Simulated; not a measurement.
# S4Na2Sb2, PBEsol with spin-orbit coupling: a self-consistent calculation at fixed positions

Program: an electronic-structure code (development build), plane waves with its own PAW datasets. The cell is a known structure type with other elements put in, at an estimated volume. It was generated, and needn't be a real material.

## Input

Lengths are in Å, energies in eV and positions fractional. Keys for the starting density, mixing and convergence are left out.

```yaml
crystal:
  lattice:
    - [0.0, 0.0, 5.850788]
    - [6.771745, 0.0, 0.0]
    - [3.385873, 5.86704, -2.925394]
  atoms:
    - { symbol: S, position: [0.865, 0.085, 0.23] }
    - { symbol: S, position: [0.635, 0.915, 0.77] }
    - { symbol: S, position: [0.135, 0.315, 0.77] }
    - { symbol: S, position: [0.365, 0.685, 0.23] }
    - { symbol: Na, position: [0.28, 0.72, 0.56] }
    - { symbol: Na, position: [0.72, 0.28, 0.44] }
    - { symbol: Sb, position: [0.0, 0.0, 0.0] }
    - { symbol: Sb, position: [0.5, 0.0, 0.0] }
kpoints:
  mp_grid: { grid: [4, 3, 3], shift: [0.0, 0.0, 0.0] }
magnetization:
  noncollinear: true
  spin_orbit: true
scf:
  occupations: { method: fermi_dirac }
hamiltonian:
  pseudopotentials: { kind: paw_fr }
  xc: pbesol
basis:
  ecutwfc: 420
```

## Result

- Free energy: -19312.0807 eV per cell, -2414.0101 eV per atom (its zero depends on the PAW datasets)
- Energy extrapolated to zero smearing: -19312.0710 eV per cell
- Valence electrons: 72
- k-points at the start of the run: 14
- Spin: spinor wavefunctions, with every site's spin moment under 0.01 μB

Electrons near each atom are the smooth valence density's integral over a sphere (radii in Å: S 1.32, Na 1.40, Sb 1.40). The spheres may overlap, only waves up to 11 Å⁻¹ are summed, and the values aren't ionic charges.

| Atom | Electrons |
|---|---|
| S 1 | 5.44 |
| S 2 | 5.44 |
| S 3 | 5.44 |
| S 4 | 5.44 |
| Na 5 | 8.28 |
| Na 6 | 8.28 |
| Sb 7 | 13.43 |
| Sb 8 | 13.42 |

Long-wave Fourier components of the smooth valence density, as the integral over the cell of the density times exp(-iG·r), in electrons:

| h k l | d, Å | Re | Im |
|---|---|---|---|
| 0 0 1 | 5.867 | 12.7 | 0.00 |
| 0 1 1 | 5.865 | 26.7 | 0.00 |
| 0 1 0 | 5.865 | 26.7 | 0.00 |
| 1 0 0 | 5.236 | -2.86 | 0.00 |
| 1 0 -1 | 5.236 | -2.86 | 0.00 |
| 1 1 0 | 4.427 | 15.0 | 0.00 |
| 1 -1 -1 | 4.427 | 15.0 | 0.00 |
| 1 -1 -2 | 3.534 | -13.1 | -12.8 |
| 1 1 1 | 3.534 | -13.1 | -12.8 |
| 1 1 -1 | 3.534 | -13.1 | 12.8 |
| 1 -1 0 | 3.534 | -13.1 | 12.8 |
| 0 1 2 | 3.387 | 24.4 | 0.00 |
| 0 1 -1 | 3.387 | 24.4 | 0.00 |
| 0 2 1 | 3.386 | 23.1 | 0.00 |

This state isn't known to be the ground state.
